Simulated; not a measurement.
# Ti6Ge6Dy6, PBE: a self-consistent calculation at fixed positions

Program: an electronic-structure code (development build), plane waves with its own PAW datasets. The cell is a slab in vacuum. It was generated, and needn't be a real material.

## Input

Lengths are in Å, energies in eV and positions fractional. Keys for the starting density, mixing and convergence are left out.

```yaml
crystal:
  lattice:
    - [3.991265, 0.0, 0.0]
    - [0.037996, -4.0141, 0.0]
    - [0.0, 0.0, 30.277522]
  atoms:
    - { symbol: Ti, position: [0.297721, 0.682181, 0.204924] }
    - { symbol: Ti, position: [0.360163, 0.609074, 0.444255] }
    - { symbol: Ti, position: [0.419734, 0.574173, 0.677778] }
    - { symbol: Ti, position: [0.780258, 0.176305, 0.204963] }
    - { symbol: Ti, position: [0.863997, 0.130001, 0.44307] }
    - { symbol: Ti, position: [0.893111, 0.077184, 0.67951] }
    - { symbol: Ge, position: [0.259733, 0.263188, 0.033064] }
    - { symbol: Ge, position: [0.285365, 0.225516, 0.270571] }
    - { symbol: Ge, position: [0.35906, 0.099592, 0.502224] }
    - { symbol: Ge, position: [0.782934, 0.689274, 0.140813] }
    - { symbol: Ge, position: [0.847026, 0.641784, 0.380649] }
    - { symbol: Ge, position: [0.914439, 0.600354, 0.618259] }
    - { symbol: Dy, position: [0.27465, 0.222204, 0.127524] }
    - { symbol: Dy, position: [0.357255, 0.101243, 0.358582] }
    - { symbol: Dy, position: [0.397539, 0.090947, 0.598564] }
    - { symbol: Dy, position: [0.784647, 0.762282, 0.05195] }
    - { symbol: Dy, position: [0.82141, 0.661757, 0.286185] }
    - { symbol: Dy, position: [0.850135, 0.607249, 0.524901] }
kpoints:
  mp_grid: { grid: [5, 5, 1], shift: [0.5, 0.0, 0.0] }
magnetization:
  spin_polarized: false
scf:
  occupations: { method: fermi_dirac }
  lower_state_search: "off"
hamiltonian:
  pseudopotentials: { kind: paw }
  xc: pbe
basis:
  ecutwfc: 420
```

## Result

- Free energy: -104384.1620 eV per cell, -5799.1201 eV per atom (its zero depends on the PAW datasets)
- Energy extrapolated to zero smearing: -104381.8234 eV per cell
- Valence electrons: 276
- k-points at the start of the run: 13
- Spin: not polarised

Electrons near each atom are the smooth valence density's integral over a sphere (radii in Å: Ti 1.40, Ge 1.40, Dy 1.40). The spheres may overlap, only waves up to 11 Å⁻¹ are summed, and the values aren't ionic charges.

| Atom | Electrons |
|---|---|
| Ti 1 | 10.97 |
| Ti 2 | 11.00 |
| Ti 3 | 10.84 |
| Ti 4 | 10.94 |
| Ti 5 | 11.00 |
| Ti 6 | 10.82 |
| Ge 7 | 12.91 |
| Ge 8 | 13.29 |
| Ge 9 | 13.28 |
| Ge 10 | 13.30 |
| Ge 11 | 13.23 |
| Ge 12 | 13.27 |
| Dy 13 | 18.08 |
| Dy 14 | 18.05 |
| Dy 15 | 18.02 |
| Dy 16 | 17.94 |
| Dy 17 | 18.11 |
| Dy 18 | 18.01 |

Long-wave Fourier components of the smooth valence density, as the integral over the cell of the density times exp(-iG·r), in electrons:

| h k l | d, Å | Re | Im |
|---|---|---|---|
| 0 0 1 | 30.277 | -60.0 | -77.8 |
| 0 0 2 | 15.139 | 14.2 | -59.7 |
| 0 0 3 | 10.092 | 15.1 | -6.54 |
| 0 0 4 | 7.569 | -15.5 | -9.63 |
| 0 0 5 | 6.056 | -6.50 | -25.9 |
| 0 0 6 | 5.046 | 15.7 | -5.67 |
| 0 0 7 | 4.325 | -3.03 | -4.70 |
| 0 1 0 | 4.014 | -2.23 | 1.25 |
| 1 0 0 | 3.991 | 1.41 | 1.06 |
| 0 1 1 | 3.979 | -2.55 | -0.69 |
| 0 1 -1 | 3.979 | -0.93 | -4.94 |
| 1 0 1 | 3.957 | 1.78 | -3.07 |
| 1 0 -1 | 3.957 | 4.96 | -0.78 |
| 0 1 2 | 3.880 | 3.06 | 4.32 |

This state isn't known to be the ground state. Spin polarisation was switched off, and a magnetic state may lie much lower.
